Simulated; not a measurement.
# Gd2O2S, a composed functional: a self-consistent calculation at fixed positions

Program: an electronic-structure code (development build), plane waves with its own PAW datasets. The cell matches entry 4004083 of the Crystallography Open Database, at 0.983 times its volume per atom.

## Input

Lengths are in Å, energies in eV and positions fractional. Keys for the starting density, mixing and convergence are left out.

```yaml
crystal:
  lattice:
    - [3.831578, 0.0, 0.0]
    - [-1.915789, 3.318245, 0.0]
    - [0.0, 0.0, 6.628376]
  atoms:
    - { symbol: Gd, position: [0.33333, 0.66666, 0.2783], spin: 7.0 }
    - { symbol: Gd, position: [0.66666, 0.33333, 0.7217], spin: -7.0 }
    - { symbol: O, position: [0.33333, 0.66666, 0.642] }
    - { symbol: O, position: [0.66666, 0.33333, 0.358] }
    - { symbol: S, position: [0.0, 0.0, 0.0] }
kpoints:
  mp_grid: { grid: [3, 3, 2], shift: [0, 0, 0] }
magnetization:
  spin_polarized: true
scf:
  occupations: { method: fermi_dirac }
hamiltonian:
  pseudopotentials: { kind: paw }
  xc: { preset: r2scan0, exx: 0.242 }
basis:
  ecutwfc: 500
```

## Result

The hybrid ran on the mesh above. Its free energy and density were then corrected to a 5×5×3 mesh, by adding the change that an r2SCAN run showed between the two meshes.

- Free energy: -20742.5839 eV per cell, -4148.5168 eV per atom (its zero depends on the PAW datasets)
- Valence electrons: 54
- k-points at the start of the run: 6
- Spin: collinear
- Total spin moment of the cell: about 0.0 μB

Electrons near each atom are the smooth valence density's integral over a sphere (radii in Å: Gd 1.40, O 0.95, S 1.32). The spheres may overlap, only waves up to 11 Å⁻¹ are summed, and the values aren't ionic charges. The spin moments are the program's own, from other spheres that don't overlap.

| Atom | Electrons | Spin moment, μB |
|---|---|---|
| Gd 1 | 15.72 | 6.89 |
| Gd 2 | 15.72 | -6.89 |
| O 3 | 5.79 | 0.02 |
| O 4 | 5.79 | -0.02 |
| S 5 | 5.53 | 0.00 |

Long-wave Fourier components of the smooth valence density, as its integral over the cell times exp(-iG·r), in electrons:

| h k l | d, Å | Re | Im |
|---|---|---|---|
| 0 0 1 | 6.628 | -7.51 | 0.00 |
| 0 1 0 | 3.318 | -13.0 | 0.00 |
| 1 0 0 | 3.318 | -13.0 | 0.00 |
| 1 -1 0 | 3.318 | -13.0 | 0.00 |
| 0 0 2 | 3.314 | -20.0 | 0.00 |
| 0 1 1 | 2.967 | 18.8 | 0.00 |
| 0 1 -1 | 2.967 | -3.95 | 0.00 |
| 1 0 1 | 2.967 | -3.95 | 0.00 |
| 1 0 -1 | 2.967 | 18.8 | 0.00 |
| 1 -1 1 | 2.967 | 18.8 | 0.00 |
| 1 -1 -1 | 2.967 | -3.95 | 0.00 |
| 0 1 2 | 2.345 | 11.3 | 0.00 |
| 0 1 -2 | 2.345 | 8.47 | 0.00 |
| 1 0 2 | 2.345 | 8.47 | 0.00 |

This state isn't known to be the ground state.
